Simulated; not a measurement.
# SeRb2Cl6, BLYP: a self-consistent calculation at fixed positions

Program: an electronic-structure code (development build), plane waves with its own PAW datasets. The cell is disordered. It was generated, and needn't be a real material.

## Input

Lengths are in Å, energies in eV and positions fractional. Keys for the starting density, mixing and convergence are left out.

```yaml
crystal:
  lattice:
    - [6.231098, 0.54616, 0.55078]
    - [0.45269, 6.477722, 0.911435]
    - [-0.231431, -0.091136, 6.597438]
  atoms:
    - { symbol: Se, position: [0.329807, 0.889271, 0.225043] }
    - { symbol: Rb, position: [0.860663, 0.666504, 0.350179] }
    - { symbol: Rb, position: [0.420649, 0.266898, 0.537857] }
    - { symbol: Cl, position: [0.047709, 0.928919, 0.918827] }
    - { symbol: Cl, position: [0.950205, 0.128922, 0.464683] }
    - { symbol: Cl, position: [0.679011, 0.844308, 0.823389] }
    - { symbol: Cl, position: [0.010234, 0.488219, 0.868471] }
    - { symbol: Cl, position: [0.301359, 0.769935, 0.6351] }
    - { symbol: Cl, position: [0.556707, 0.507744, 0.00667] }
kpoints:
  mp_grid: { grid: [3, 3, 3], shift: [0.5, 0.5, 0.5] }
magnetization:
  spin_polarized: false
scf:
  occupations: { method: fermi_dirac, width: 0.0275 }
  lower_state_search: "off"
hamiltonian:
  pseudopotentials: { kind: paw }
  xc: blyp
basis:
  ecutwfc: 420
```

## Result

- Free energy: -18550.1530 eV per cell, -2061.1281 eV per atom (its zero depends on the PAW datasets)
- Energy extrapolated to zero smearing: -18550.1392 eV per cell
- Valence electrons: 76
- k-points at the start of the run: 14
- Spin: not polarised

Electrons near each atom are the smooth valence density's integral over a sphere (radii in Å: Se 1.40, Rb 1.40, Cl 1.28). The spheres may overlap, only waves up to 11 Å⁻¹ are summed, and the values aren't ionic charges.

| Atom | Electrons |
|---|---|
| Se 1 | 14.52 |
| Rb 2 | 7.44 |
| Rb 3 | 7.44 |
| Cl 4 | 6.01 |
| Cl 5 | 6.12 |
| Cl 6 | 6.04 |
| Cl 7 | 6.05 |
| Cl 8 | 6.05 |
| Cl 9 | 6.03 |

Long-wave Fourier components of the smooth valence density, as the integral over the cell of the density times exp(-iG·r), in electrons:

| h k l | d, Å | Re | Im |
|---|---|---|---|
| 0 0 1 | 6.549 | -0.88 | -2.68 |
| 0 1 0 | 6.422 | 8.28 | 17.1 |
| 1 0 0 | 6.188 | -1.10 | -8.91 |
| 0 1 1 | 4.877 | 1.22 | 1.65 |
| 1 1 0 | 4.867 | 3.05 | -11.8 |
| 1 0 1 | 4.571 | -5.85 | 6.21 |
| 1 0 -1 | 4.428 | 6.01 | -1.71 |
| 0 1 -1 | 4.340 | -8.04 | 14.7 |
| 1 1 1 | 4.136 | -10.8 | -6.86 |
| 1 -1 0 | 4.135 | -3.50 | -9.07 |
| 1 1 -1 | 3.711 | 13.8 | -2.66 |
| 1 -1 -1 | 3.583 | 9.64 | -6.82 |
| 1 -1 1 | 3.415 | -8.82 | 6.77 |
| 0 0 2 | 3.274 | -1.75 | 6.32 |

This state isn't known to be the ground state.
